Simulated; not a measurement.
# K2Cl2, a composed functional: a self-consistent calculation at fixed positions

Program: an electronic-structure code (development build), plane waves with its own PAW datasets. The cell is a known structure type with other elements put in, at an estimated volume, with no exact symmetry. It was generated, and needn't be a real material.

## Input

Lengths are in Å, energies in eV and positions fractional. Keys for the starting density, mixing and convergence are left out.

```yaml
crystal:
  lattice:
    - [-3.30996719, 0.01100203, 3.32129824]
    - [3.3079339, 0.00321996, 3.31926495]
    - [-0.00778207, 6.62884394, 0.01422199]
  atoms:
    - { symbol: K, position: [0.993216, 0.028472, 0.995779] }
    - { symbol: K, position: [0.475253, 0.44169, 0.50714] }
    - { symbol: Cl, position: [0.051995, 0.044355, 0.496593] }
    - { symbol: Cl, position: [0.456982, 0.544185, 0.989843] }
kpoints:
  mp_grid: { grid: [4, 4, 3], shift: [0.0, 0.5, 0.0] }
magnetization:
  spin_polarized: false
scf:
  occupations: { method: methfessel_paxton, width: 0.0879 }
  lower_state_search: "off"
hamiltonian:
  pseudopotentials: { kind: paw }
  xc: { exchange: r2scan, correlation: pbesol }
basis:
  ecutwfc: 500
```

## Result

- Free energy: -5273.3936 eV per cell, -1318.3484 eV per atom (its zero depends on the PAW datasets)
- Energy extrapolated to zero smearing: -5273.3936 eV per cell
- Valence electrons: 32
- k-points at the start of the run: 24
- Spin: not polarised

Electrons near each atom are the smooth valence density's integral over a sphere (radii in Å: K 1.40, Cl 1.28). The spheres may overlap, only waves up to 11 Å⁻¹ are summed, and the values aren't ionic charges.

| Atom | Electrons |
|---|---|
| K 1 | 7.80 |
| K 2 | 7.84 |
| Cl 3 | 6.26 |
| Cl 4 | 6.23 |

Long-wave Fourier components of the smooth valence density, as its integral over the cell times exp(-iG·r), in electrons:

| h k l | d, Å | Re | Im |
|---|---|---|---|
| 0 0 1 | 6.629 | -0.01 | 0.82 |
| 1 0 0 | 4.689 | -0.02 | -4.03 |
| 0 1 0 | 4.686 | 0.32 | -3.62 |
| 1 0 1 | 3.837 | 3.04 | 0.96 |
| 0 1 1 | 3.829 | 2.49 | 3.23 |
| 0 1 -1 | 3.824 | 2.47 | 4.20 |
| 1 0 -1 | 3.820 | 2.88 | 1.95 |
| 1 1 0 | 3.320 | 17.7 | -0.39 |
| 0 0 2 | 3.314 | 19.1 | 0.50 |
| 1 -1 0 | 3.309 | 18.3 | 1.99 |
| 1 1 1 | 2.974 | 1.10 | -0.69 |
| 1 1 -1 | 2.964 | 1.37 | -1.67 |
| 1 -1 1 | 2.963 | -0.64 | 4.60 |
| 1 -1 -1 | 2.958 | -0.43 | 3.65 |

This state isn't known to be the ground state.
